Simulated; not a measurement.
# Co2P2Se2, a composed functional: a self-consistent calculation at fixed positions

Program: an electronic-structure code (development build), plane waves with its own PAW datasets. The cell is a known structure type with other elements put in, then strained and with its atoms displaced. It was generated, and needn't be a real material.

## Input

Lengths are in Å, energies in eV and positions fractional. Keys for the starting density, mixing and convergence are left out.

```yaml
crystal:
  lattice:
    - [4.561683, 0.048909, 0.006982]
    - [0.058735, 5.505748, 0.064151]
    - [0.005169, 0.039552, 3.446349]
  atoms:
    - { symbol: Co, position: [0.269242, 0.986627, 0.021121], spin: 3.0 }
    - { symbol: Co, position: [0.70149, 0.515784, 0.489585], spin: 3.0 }
    - { symbol: P, position: [0.050163, 0.384019, 0.995163] }
    - { symbol: P, position: [0.975855, 0.877869, 0.489757] }
    - { symbol: Se, position: [0.459406, 0.644488, 0.016591] }
    - { symbol: Se, position: [0.551192, 0.143136, 0.513152] }
kpoints:
  mp_grid: { grid: [2, 2, 3], shift: [0, 0, 0] }
magnetization:
  spin_polarized: true
scf:
  occupations: { method: fermi_dirac }
hamiltonian:
  pseudopotentials: { kind: paw }
  xc:
    exchange: pbe
    correlation: pbe
    exx: [{ coeff: 0.342, omega: 0.544 }, { coeff: 0.071 }]
basis:
  ecutwfc: 420
```

## Result

The hybrid ran on the mesh above. Its free energy and density were then corrected to a 4×3×5 mesh, by adding the change that a PBE run showed between the two meshes.

- Free energy: -22702.3851 eV per cell, -3783.7308 eV per atom (its zero depends on the PAW datasets)
- Valence electrons: 76
- k-points at the start of the run: 8
- Spin: collinear, with every site's spin moment under 0.01 μB

Electrons near each atom are the smooth valence density's integral over a sphere (radii in Å: Co 1.39, P 1.39, Se 1.40). The spheres may overlap, only waves up to 11 Å⁻¹ are summed, and the values aren't ionic charges.

| Atom | Electrons |
|---|---|
| Co 1 | 17.71 |
| Co 2 | 17.69 |
| P 3 | 4.54 |
| P 4 | 4.70 |
| Se 5 | 15.84 |
| Se 6 | 15.41 |

Long-wave Fourier components of the smooth valence density, as its integral over the cell times exp(-iG·r), in electrons:

| h k l | d, Å | Re | Im |
|---|---|---|---|
| 0 1 0 | 5.504 | 0.01 | 2.99 |
| 1 0 0 | 4.561 | -25.4 | -0.23 |
| 1 1 0 | 3.549 | 6.94 | -22.2 |
| 1 -1 0 | 3.475 | -1.92 | -20.7 |
| 0 0 1 | 3.446 | -0.12 | -3.01 |
| 0 1 1 | 2.951 | 11.2 | 14.6 |
| 0 1 -1 | 2.891 | 7.42 | 13.9 |
| 1 0 1 | 2.753 | 0.63 | -29.3 |
| 0 2 0 | 2.752 | 19.2 | -17.4 |
| 1 0 -1 | 2.746 | 3.31 | -30.4 |
| 1 1 1 | 2.493 | 2.98 | -17.2 |
| 1 -1 -1 | 2.462 | 4.48 | 15.6 |
| 1 1 -1 | 2.451 | 9.99 | -14.5 |
| 1 -1 1 | 2.432 | 2.66 | 13.2 |

This state isn't known to be the ground state.
